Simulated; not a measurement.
# Ge2Pt4, r2SCAN: a self-consistent calculation at fixed positions

Program: an electronic-structure code (development build), plane waves with its own PAW datasets. The cell is a known structure type with other elements put in, at an estimated volume. It was generated, and needn't be a real material.

## Input

Lengths are in Å, energies in eV and positions fractional. Keys for the starting density, mixing and convergence are left out.

```yaml
crystal:
  lattice:
    - [0.0, 3.622884, 3.622884]
    - [3.622884, 0.0, 3.622884]
    - [3.622884, 3.622884, 0.0]
  atoms:
    - { symbol: Ge, position: [0.0, 0.0, 0.0] }
    - { symbol: Ge, position: [0.25, 0.25, 0.25] }
    - { symbol: Pt, position: [0.625, 0.625, 0.625] }
    - { symbol: Pt, position: [0.125, 0.625, 0.625] }
    - { symbol: Pt, position: [0.625, 0.625, 0.125] }
    - { symbol: Pt, position: [0.625, 0.125, 0.625] }
kpoints:
  mp_grid: { grid: [4, 4, 4], shift: [0.0, 0.0, 0.0] }
magnetization:
  spin_polarized: false
scf:
  occupations: { method: fermi_dirac }
  lower_state_search: "off"
hamiltonian:
  pseudopotentials: { kind: paw }
  xc: r2scan
basis:
  ecutwfc: 500
```

## Result

- Free energy: -58751.4718 eV per cell, -9791.9120 eV per atom (its zero depends on the PAW datasets)
- Energy extrapolated to zero smearing: -58751.4324 eV per cell
- Valence electrons: 100
- k-points at the start of the run: 8
- Spin: not polarised

Electrons near each atom are the smooth valence density's integral over a sphere (radii in Å: Ge 1.40, Pt 1.40). The spheres may overlap, only waves up to 11 Å⁻¹ are summed, and the values aren't ionic charges.

| Atom | Electrons |
|---|---|
| Ge 1 | 12.65 |
| Ge 2 | 12.65 |
| Pt 3 | 17.43 |
| Pt 4 | 17.43 |
| Pt 5 | 17.43 |
| Pt 6 | 17.43 |

Long-wave Fourier components of the smooth valence density, as its integral over the cell times exp(-iG·r), in electrons:

| h k l | d, Å | Re | Im |
|---|---|---|---|
| 0 1 0 | 4.183 | -8.22 | 8.22 |
| 1 0 0 | 4.183 | -8.22 | 8.22 |
| 0 0 1 | 4.183 | -8.22 | 8.22 |
| 1 1 1 | 4.183 | -8.22 | -8.22 |
| 1 -1 0 | 2.562 | 17.3 | 0.00 |
| 0 1 -1 | 2.562 | 17.3 | 0.00 |
| 1 0 -1 | 2.562 | 17.3 | 0.00 |
| 1 1 2 | 2.562 | 17.3 | 0.00 |
| 1 2 1 | 2.562 | 17.3 | 0.00 |
| 2 1 1 | 2.562 | 17.3 | 0.00 |
| 0 2 1 | 2.185 | 18.3 | 18.3 |
| 1 1 -1 | 2.185 | 18.3 | -18.3 |
| 1 2 0 | 2.185 | 18.3 | 18.3 |
| 1 -1 1 | 2.185 | 18.3 | -18.3 |

This state isn't known to be the ground state.
